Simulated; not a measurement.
# Cu3CdHo, r2SCAN: a self-consistent calculation at fixed positions

Program: an electronic-structure code (development build), plane waves with its own PAW datasets. The cell is a crystal's, with a point defect. It was generated, and needn't be a real material.

## Input

Lengths are in Å, energies in eV and positions fractional. Keys for the starting density, mixing and convergence are left out.

```yaml
crystal:
  lattice:
    - [0.007173, 3.581502, 3.556841]
    - [3.596684, -0.006127, 3.570141]
    - [3.596237, 3.594355, -0.00568]
  atoms:
    - { symbol: Cu, position: [0.369806, 0.370725, 0.380457] }
    - { symbol: Cu, position: [0.864345, 0.375577, 0.382368] }
    - { symbol: Cu, position: [0.383778, 0.37184, 0.873914] }
    - { symbol: Cd, position: [0.998863, 0.990862, 0.006529] }
    - { symbol: Ho, position: [0.747512, 0.746523, 0.756135] }
kpoints:
  mp_grid: { grid: [5, 4, 4], shift: [0.0, 0.0, 0.5] }
magnetization:
  spin_polarized: false
scf:
  occupations: { method: fermi_dirac }
  lower_state_search: standard
hamiltonian:
  pseudopotentials: { kind: paw }
  xc: r2scan
basis:
  ecutwfc: 500
```

## Result

- Free energy: -39490.2250 eV per cell, -7898.0450 eV per atom (its zero depends on the PAW datasets)
- Energy extrapolated to zero smearing: -39490.0107 eV per cell
- Valence electrons: 98
- k-points at the start of the run: 40
- Spin: not polarised

Electrons near each atom are the smooth valence density's integral over a sphere (radii in Å: Cu 1.40, Cd 1.40, Ho 1.40). The spheres may overlap, only waves up to 11 Å⁻¹ are summed, and the values aren't ionic charges.

| Atom | Electrons |
|---|---|
| Cu 1 | 18.57 |
| Cu 2 | 18.58 |
| Cu 3 | 18.58 |
| Cd 4 | 18.80 |
| Ho 5 | 18.92 |

Long-wave Fourier components of the smooth valence density, as its integral over the cell times exp(-iG·r), in electrons:

| h k l | d, Å | Re | Im |
|---|---|---|---|
| 0 1 0 | 4.145 | -18.7 | -18.2 |
| 0 0 1 | 4.145 | 3.99 | 4.96 |
| 1 1 1 | 4.136 | 4.79 | -3.78 |
| 1 0 0 | 4.125 | 3.07 | 5.71 |
| 0 1 1 | 3.593 | 1.24 | 16.1 |
| 1 0 1 | 3.591 | -0.50 | -15.8 |
| 1 1 0 | 3.566 | 0.52 | 16.0 |
| 1 1 2 | 2.542 | 10.5 | -0.66 |
| 1 -1 0 | 2.538 | 37.0 | -2.57 |
| 0 1 -1 | 2.537 | 36.9 | 3.12 |
| 1 2 1 | 2.534 | 37.0 | 0.60 |
| 1 0 -1 | 2.528 | 10.5 | 1.43 |
| 2 1 1 | 2.524 | 10.4 | -2.47 |
| 1 0 2 | 2.168 | 17.6 | -20.1 |

This state isn't known to be the ground state.
